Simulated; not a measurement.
# CdSnNa2S4, HSE06: a self-consistent calculation at fixed positions

Program: an electronic-structure code (development build), plane waves with its own PAW datasets. The cell is strained, with displaced atoms. It was generated, and needn't be a real material.

## Input

Lengths are in Å, energies in eV and positions fractional. Keys for the starting density, mixing and convergence are left out.

```yaml
crystal:
  lattice:
    - [4.629066, 4.701274, -0.010401]
    - [4.622448, -4.694753, -0.028565]
    - [4.652463, -0.00575, -4.657587]
  atoms:
    - { symbol: Cd, position: [0.033689, 0.026903, 0.484923] }
    - { symbol: Sn, position: [0.214065, 0.728499, 0.02773] }
    - { symbol: Na, position: [0.811502, 0.208685, 0.998829] }
    - { symbol: Na, position: [0.540908, 0.462889, 0.534267] }
    - { symbol: S, position: [0.602726, 0.839162, 0.004506] }
    - { symbol: S, position: [0.16395, 0.364772, 0.011209] }
    - { symbol: S, position: [0.31537, 0.07401, 0.570633] }
    - { symbol: S, position: [0.890344, 0.621633, 0.513848] }
kpoints:
  mp_grid: { grid: [2, 2, 2], shift: [0, 0, 0] }
magnetization:
  spin_polarized: false
scf:
  occupations: { method: fermi_dirac }
hamiltonian:
  pseudopotentials: { kind: paw }
  xc: hse06
basis:
  ecutwfc: 420
```

## Result

The hybrid ran on the mesh above. Its free energy and density were then corrected to a 4×4×4 mesh, by adding the change that a PBE run showed between the two meshes.

- Free energy: -20875.6639 eV per cell, -2609.4580 eV per atom (its zero depends on the PAW datasets)
- Valence electrons: 76
- k-points at the start of the run: 8
- Spin: not polarised

Electrons near each atom are the smooth valence density's integral over a sphere (radii in Å: Cd 1.40, Sn 1.40, Na 1.40, S 1.32). The spheres may overlap, only waves up to 11 Å⁻¹ are summed, and the values aren't ionic charges.

| Atom | Electrons |
|---|---|
| Cd 1 | 18.88 |
| Sn 2 | 12.19 |
| Na 3 | 8.28 |
| Na 4 | 8.42 |
| S 5 | 5.26 |
| S 6 | 5.41 |
| S 7 | 5.47 |
| S 8 | 5.32 |

Long-wave Fourier components of the smooth valence density, as the integral over the cell of the density times exp(-iG·r), in electrons:

| h k l | d, Å | Re | Im |
|---|---|---|---|
| 0 1 1 | 5.396 | -7.29 | 5.87 |
| 1 0 1 | 5.387 | -8.61 | -6.33 |
| 1 0 0 | 5.365 | 15.1 | -7.82 |
| 0 1 0 | 5.346 | 10.0 | 0.48 |
| 1 -1 0 | 4.698 | 8.02 | -0.79 |
| 0 0 1 | 4.638 | -5.49 | 0.15 |
| 1 1 1 | 4.626 | -5.21 | 7.54 |
| 1 -1 -1 | 3.307 | -35.2 | 17.7 |
| 2 0 1 | 3.298 | -32.7 | 0.03 |
| 1 -1 1 | 3.294 | -30.4 | 20.4 |
| 0 2 1 | 3.294 | -37.0 | 9.47 |
| 1 1 2 | 3.292 | 23.7 | -5.00 |
| 1 1 0 | 3.259 | 23.6 | -5.55 |
| 1 -2 -1 | 2.830 | -13.8 | -0.47 |

This state isn't known to be the ground state.
